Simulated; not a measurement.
# Au2Pd2, HSE06 with spin-orbit coupling: a self-consistent calculation at fixed positions

Program: an electronic-structure code (development build), plane waves with its own PAW datasets. The cell is a known structure type with other elements put in, at an estimated volume. It was generated, and needn't be a real material.

## Input

Lengths are in Å, energies in eV and positions fractional. Keys for the starting density, mixing and convergence are left out.

```yaml
crystal:
  lattice:
    - [3.458103, 0.0, 0.0]
    - [0.0, 3.458103, 0.0]
    - [0.0, 0.0, 6.080308]
  atoms:
    - { symbol: Au, position: [0.0, 0.0, 0.25] }
    - { symbol: Au, position: [0.0, 0.0, 0.75] }
    - { symbol: Pd, position: [0.5, 0.0, 0.0] }
    - { symbol: Pd, position: [0.0, 0.5, 0.5] }
kpoints:
  mp_grid: { grid: [3, 3, 2], shift: [0, 0, 0] }
magnetization:
  noncollinear: true
  spin_orbit: true
scf:
  occupations: { method: fermi_dirac, width: 0.0224 }
hamiltonian:
  pseudopotentials: { kind: paw_fr }
  xc: hse06
basis:
  ecutwfc: 420
```

## Result

The hybrid ran on the mesh above. Its free energy and density were then corrected to a 5×5×3 mesh, by adding the change that a PBE run showed between the two meshes.

- Free energy: -40272.9398 eV per cell, -10068.2350 eV per atom (its zero depends on the PAW datasets)
- Valence electrons: 74
- k-points at the start of the run: 6
- Spin: spinor wavefunctions, with every site's spin moment under 0.01 μB

Electrons near each atom are the smooth valence density's integral over a sphere (radii in Å: Au 1.40, Pd 1.40). The spheres may overlap, only waves up to 11 Å⁻¹ are summed, and the values aren't ionic charges.

| Atom | Electrons |
|---|---|
| Au 1 | 18.51 |
| Au 2 | 18.51 |
| Pd 3 | 18.08 |
| Pd 4 | 18.08 |

Long-wave Fourier components of the smooth valence density, as its integral over the cell times exp(-iG·r), in electrons:

| h k l | d, Å | Re | Im |
|---|---|---|---|
| 0 1 0 | 3.458 | 26.0 | 0.00 |
| 1 0 0 | 3.458 | 26.0 | 0.00 |
| 0 0 2 | 3.040 | -0.05 | 0.00 |
| 0 1 1 | 3.006 | 23.3 | 0.00 |
| 0 1 -1 | 3.006 | 23.3 | 0.00 |
| 1 0 1 | 3.006 | -23.3 | 0.00 |
| 1 0 -1 | 3.006 | -23.3 | 0.00 |
| 1 1 0 | 2.445 | -0.34 | 0.00 |
| 1 -1 0 | 2.445 | -0.34 | 0.00 |
| 0 1 2 | 2.283 | -17.3 | 0.00 |
| 0 1 -2 | 2.283 | -17.3 | 0.00 |
| 1 0 2 | 2.283 | -17.3 | 0.00 |
| 1 0 -2 | 2.283 | -17.3 | 0.00 |
| 1 1 2 | 1.905 | -26.8 | 0.00 |

This state isn't known to be the ground state.
